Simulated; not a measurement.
# ZrOs, a composed functional: a self-consistent calculation at fixed positions

Program: an electronic-structure code (development build), plane waves with its own PAW datasets. The cell matches entry 1523503 of the Crystallography Open Database, at 1.014 times its volume per atom.

## Input

Lengths are in Å, energies in eV and positions fractional. Keys for the starting density, mixing and convergence are left out.

```yaml
crystal:
  lattice:
    - [3.27768373, 0.0, 0.0]
    - [0.0, 3.27768373, 0.0]
    - [0.0, 0.0, 3.27768373]
  atoms:
    - { symbol: Zr, position: [0.5, 0.5, 0.5] }
    - { symbol: Os, position: [0.0, 0.0, 0.0] }
kpoints:
  mp_grid: { grid: [6, 6, 6], shift: [0.5, 0.5, 0.5] }
magnetization:
  spin_polarized: false
scf:
  occupations: { method: methfessel_paxton, width: 0.0121 }
  lower_state_search: "off"
hamiltonian:
  pseudopotentials: { kind: paw }
  xc: { exchange: b88, correlation: pbe }
basis:
  ecutwfc: 420
```

## Result

- Free energy: -15622.4570 eV per cell, -7811.2285 eV per atom (its zero depends on the PAW datasets)
- Energy extrapolated to zero smearing: -15622.4570 eV per cell
- Valence electrons: 28
- k-points at the start of the run: 10
- Spin: not polarised

Electrons near each atom are the smooth valence density's integral over a sphere (radii in Å: Zr 1.40, Os 1.40). The spheres may overlap, only waves up to 11 Å⁻¹ are summed, and the values aren't ionic charges.

| Atom | Electrons |
|---|---|
| Zr 1 | 10.23 |
| Os 2 | 14.89 |

Long-wave Fourier components of the smooth valence density, as its integral over the cell times exp(-iG·r), in electrons:

| h k l | d, Å | Re | Im |
|---|---|---|---|
| 0 0 1 | 3.278 | 3.39 | 0.00 |
| 0 1 0 | 3.278 | 3.39 | 0.00 |
| 1 0 0 | 3.278 | 3.39 | 0.00 |
| 0 1 1 | 2.318 | 10.6 | 0.00 |
| 0 1 -1 | 2.318 | 10.6 | 0.00 |
| 1 0 1 | 2.318 | 10.6 | 0.00 |
| 1 0 -1 | 2.318 | 10.6 | 0.00 |
| 1 1 0 | 2.318 | 10.6 | 0.00 |
| 1 -1 0 | 2.318 | 10.6 | 0.00 |
| 1 1 1 | 1.892 | 1.69 | 0.00 |
| 1 1 -1 | 1.892 | 1.69 | 0.00 |
| 1 -1 1 | 1.892 | 1.69 | 0.00 |
| 1 -1 -1 | 1.892 | 1.69 | 0.00 |
| 0 0 2 | 1.639 | 5.13 | 0.00 |

This state isn't known to be the ground state.
